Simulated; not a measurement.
# Cd2Au2, PBE: a self-consistent calculation at fixed positions

Program: an electronic-structure code (development build), plane waves with its own PAW datasets. The cell is strained, with displaced atoms. It was generated, and needn't be a real material.

## Input

Lengths are in Å, energies in eV and positions fractional. Keys for the starting density, mixing and convergence are left out.

```yaml
crystal:
  lattice:
    - [4.849002, 0.123683, 0.059951]
    - [0.081875, 3.155216, 0.067956]
    - [0.061208, 0.104808, 4.77584]
  atoms:
    - { symbol: Cd, position: [0.292667, 0.879787, 0.27444] }
    - { symbol: Cd, position: [0.754623, 0.032795, 0.673813] }
    - { symbol: Au, position: [0.21269, 0.507745, 0.781396] }
    - { symbol: Au, position: [0.702359, 0.525966, 0.215787] }
kpoints:
  mp_grid: { grid: [4, 6, 4], shift: [0.5, 0.5, 0.0] }
magnetization:
  spin_polarized: false
scf:
  occupations: { method: fermi_dirac, width: 0.0211 }
  lower_state_search: "off"
hamiltonian:
  pseudopotentials: { kind: paw }
  xc: pbe
basis:
  ecutwfc: 420
```

## Result

- Free energy: -42806.4204 eV per cell, -10701.6051 eV per atom (its zero depends on the PAW datasets)
- Energy extrapolated to zero smearing: -42806.4198 eV per cell
- Valence electrons: 78
- k-points at the start of the run: 48
- Spin: not polarised

Electrons near each atom are the smooth valence density's integral over a sphere (radii in Å: Cd 1.40, Au 1.40). The spheres may overlap, only waves up to 11 Å⁻¹ are summed, and the values aren't ionic charges.

| Atom | Electrons |
|---|---|
| Cd 1 | 19.16 |
| Cd 2 | 18.87 |
| Au 3 | 17.89 |
| Au 4 | 18.11 |

Long-wave Fourier components of the smooth valence density, as its integral over the cell times exp(-iG·r), in electrons:

| h k l | d, Å | Re | Im |
|---|---|---|---|
| 1 0 0 | 4.843 | -4.96 | 0.33 |
| 0 0 1 | 4.771 | -3.96 | -1.63 |
| 1 0 1 | 3.440 | -2.06 | 6.56 |
| 1 0 -1 | 3.360 | 2.46 | -15.2 |
| 0 1 0 | 3.150 | -0.57 | 9.29 |
| 1 1 0 | 2.704 | 8.25 | 1.03 |
| 0 1 1 | 2.682 | 0.63 | 2.04 |
| 1 -1 0 | 2.582 | -10.7 | 6.25 |
| 0 1 -1 | 2.579 | -22.2 | -1.33 |
| 2 0 0 | 2.422 | -37.0 | -3.04 |
| 1 1 1 | 2.404 | -39.4 | -9.46 |
| 0 0 2 | 2.386 | -33.8 | -6.05 |
| 1 1 -1 | 2.304 | 33.6 | 1.97 |
| 1 -1 -1 | 2.292 | 33.2 | -5.24 |

This state isn't known to be the ground state.
